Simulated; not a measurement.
# Mn2O4, r2SCAN +U: a self-consistent calculation at fixed positions

Program: an electronic-structure code (development build), plane waves with its own PAW datasets. The cell is a known structure type with other elements put in, at an estimated volume. It was generated, and needn't be a real material.

## Input

Lengths are in Å, energies in eV and positions fractional. Keys for the starting density, mixing and convergence are left out.

```yaml
crystal:
  lattice:
    - [4.44792777, 0.0, 0.0]
    - [0.0, 4.44792777, 0.0]
    - [0.0, 0.0, 2.92385278]
  atoms:
    - { symbol: Mn, position: [0.0, 0.0, 0.0], spin: 3.0 }
    - { symbol: Mn, position: [0.5, 0.5, 0.5], spin: 3.0 }
    - { symbol: O, position: [0.304, 0.304, 0.0] }
    - { symbol: O, position: [0.696, 0.696, 0.0] }
    - { symbol: O, position: [0.804, 0.196, 0.5] }
    - { symbol: O, position: [0.196, 0.804, 0.5] }
kpoints:
  mp_grid: { grid: [4, 4, 6], shift: [0.0, 0.0, 0.0] }
magnetization:
  spin_polarized: true
scf:
  occupations: { method: gaussian, width: 0.0131 }
hamiltonian:
  pseudopotentials: { kind: paw }
  xc: r2scan
  hubbard:
    projectors: all-electron-ortho-atomic
    sites: [{ species: Mn, l: d, u_eff: 4.47 }]
basis:
  ecutwfc: 500
```

## Result

- Free energy: -10078.2247 eV per cell, -1679.7041 eV per atom (its zero depends on the PAW datasets)
- Energy extrapolated to zero smearing: -10078.2247 eV per cell
- Valence electrons: 54
- k-points at the start of the run: 24
- Spin: collinear
- Total spin moment of the cell: about 6.1 μB

Electrons near each atom are the smooth valence density's integral over a sphere (radii in Å: Mn 1.40, O 0.95). The spheres may overlap, only waves up to 11 Å⁻¹ are summed, and the values aren't ionic charges. The spin moments are the program's own, from other spheres that don't overlap.

| Atom | Electrons | Spin moment, μB |
|---|---|---|
| Mn 1 | 15.52 | 2.96 |
| Mn 2 | 15.52 | 2.96 |
| O 3 | 5.76 | -0.17 |
| O 4 | 5.76 | -0.17 |
| O 5 | 5.76 | -0.17 |
| O 6 | 5.76 | -0.17 |

Long-wave Fourier components of the smooth valence density, as its integral over the cell times exp(-iG·r), in electrons:

| h k l | d, Å | Re | Im |
|---|---|---|---|
| 1 1 0 | 3.145 | 22.7 | 0.00 |
| 1 -1 0 | 3.145 | 22.7 | 0.00 |
| 0 1 1 | 2.443 | 12.5 | 0.00 |
| 0 1 -1 | 2.443 | 12.5 | 0.00 |
| 1 0 1 | 2.443 | 12.5 | 0.00 |
| 1 0 -1 | 2.443 | 12.5 | 0.00 |
| 0 2 0 | 2.224 | 5.72 | 0.00 |
| 2 0 0 | 2.224 | 5.72 | 0.00 |
| 1 1 1 | 2.141 | -11.8 | 0.00 |
| 1 1 -1 | 2.141 | -11.8 | 0.00 |
| 1 -1 1 | 2.141 | 11.8 | 0.00 |
| 1 -1 -1 | 2.141 | 11.8 | 0.00 |
| 1 2 0 | 1.989 | 7.17 | 0.00 |
| 1 -2 0 | 1.989 | -7.17 | 0.00 |

This state isn't known to be the ground state.
